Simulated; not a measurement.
# Rb2Cd2Sn2O8, a composed functional: a self-consistent calculation at fixed positions

Program: an electronic-structure code (development build), plane waves with its own PAW datasets. The cell is a known structure type with other elements put in, at an estimated volume. It was generated, and needn't be a real material.

## Input

Lengths are in Å, energies in eV and positions fractional. Keys for the starting density, mixing and convergence are left out.

```yaml
crystal:
  lattice:
    - [5.95308, 0.0, 0.0]
    - [-2.97654, 5.155522, 0.0]
    - [0.0, 0.0, 9.967568]
  atoms:
    - { symbol: Rb, position: [0.0, 0.0, 0.0] }
    - { symbol: Rb, position: [0.0, 0.0, 0.5] }
    - { symbol: Cd, position: [0.3333, 0.6667, 0.18] }
    - { symbol: Cd, position: [0.6666, 0.3333, 0.68] }
    - { symbol: Sn, position: [0.3333, 0.6667, 0.792] }
    - { symbol: Sn, position: [0.6666, 0.3333, 0.292] }
    - { symbol: O, position: [0.3333, 0.6667, 0.969] }
    - { symbol: O, position: [0.6666, 0.3333, 0.469] }
    - { symbol: O, position: [0.409, 0.368, 0.2345] }
    - { symbol: O, position: [0.041, 0.409, 0.7345] }
    - { symbol: O, position: [0.632, 0.041, 0.2345] }
    - { symbol: O, position: [0.591, 0.632, 0.7345] }
    - { symbol: O, position: [0.959, 0.591, 0.2345] }
    - { symbol: O, position: [0.368, 0.959, 0.7345] }
kpoints:
  mp_grid: { grid: [4, 4, 2], shift: [0.0, 0.0, 0.0] }
magnetization:
  spin_polarized: false
scf:
  occupations: { method: fermi_dirac }
  lower_state_search: "off"
hamiltonian:
  pseudopotentials: { kind: paw }
  xc: { exchange: r2scan, correlation: pbe }
basis:
  ecutwfc: 500
```

## Result

- Free energy: -39706.6519 eV per cell, -2836.1894 eV per atom (its zero depends on the PAW datasets)
- Energy extrapolated to zero smearing: -39706.4447 eV per cell
- Valence electrons: 134
- k-points at the start of the run: 20
- Spin: not polarised

Electrons near each atom are the smooth valence density's integral over a sphere (radii in Å: Rb 1.40, Cd 1.40, Sn 1.40, O 0.95). The spheres may overlap, only waves up to 11 Å⁻¹ are summed, and the values aren't ionic charges.

| Atom | Electrons |
|---|---|
| Rb 1 | 7.44 |
| Rb 2 | 7.44 |
| Cd 3 | 18.88 |
| Cd 4 | 18.88 |
| Sn 5 | 14.66 |
| Sn 6 | 14.66 |
| O 7 | 5.82 |
| O 8 | 5.82 |
| O 9 | 5.84 |
| O 10 | 5.83 |
| O 11 | 5.84 |
| O 12 | 5.83 |
| O 13 | 5.83 |
| O 14 | 5.84 |

Long-wave Fourier components of the smooth valence density, as its integral over the cell times exp(-iG·r), in electrons:

| h k l | d, Å | Re | Im |
|---|---|---|---|
| 0 1 0 | 5.155 | -26.7 | 0.00 |
| 1 0 0 | 5.155 | -26.7 | -0.01 |
| 1 -1 0 | 5.155 | -26.7 | -0.01 |
| 0 0 2 | 4.984 | -50.0 | -17.4 |
| 0 1 1 | 4.579 | 1.45 | 25.7 |
| 0 1 -1 | 4.579 | -1.45 | 25.7 |
| 1 0 1 | 4.579 | -1.45 | -25.7 |
| 1 0 -1 | 4.579 | 1.46 | -25.7 |
| 1 -1 1 | 4.579 | 1.45 | 25.7 |
| 1 -1 -1 | 4.579 | -1.46 | 25.7 |
| 0 1 2 | 3.583 | 28.2 | 5.98 |
| 0 1 -2 | 3.583 | 28.2 | -5.98 |
| 1 0 2 | 3.583 | 28.2 | 5.98 |
| 1 0 -2 | 3.583 | 28.2 | -5.97 |

This state isn't known to be the ground state.
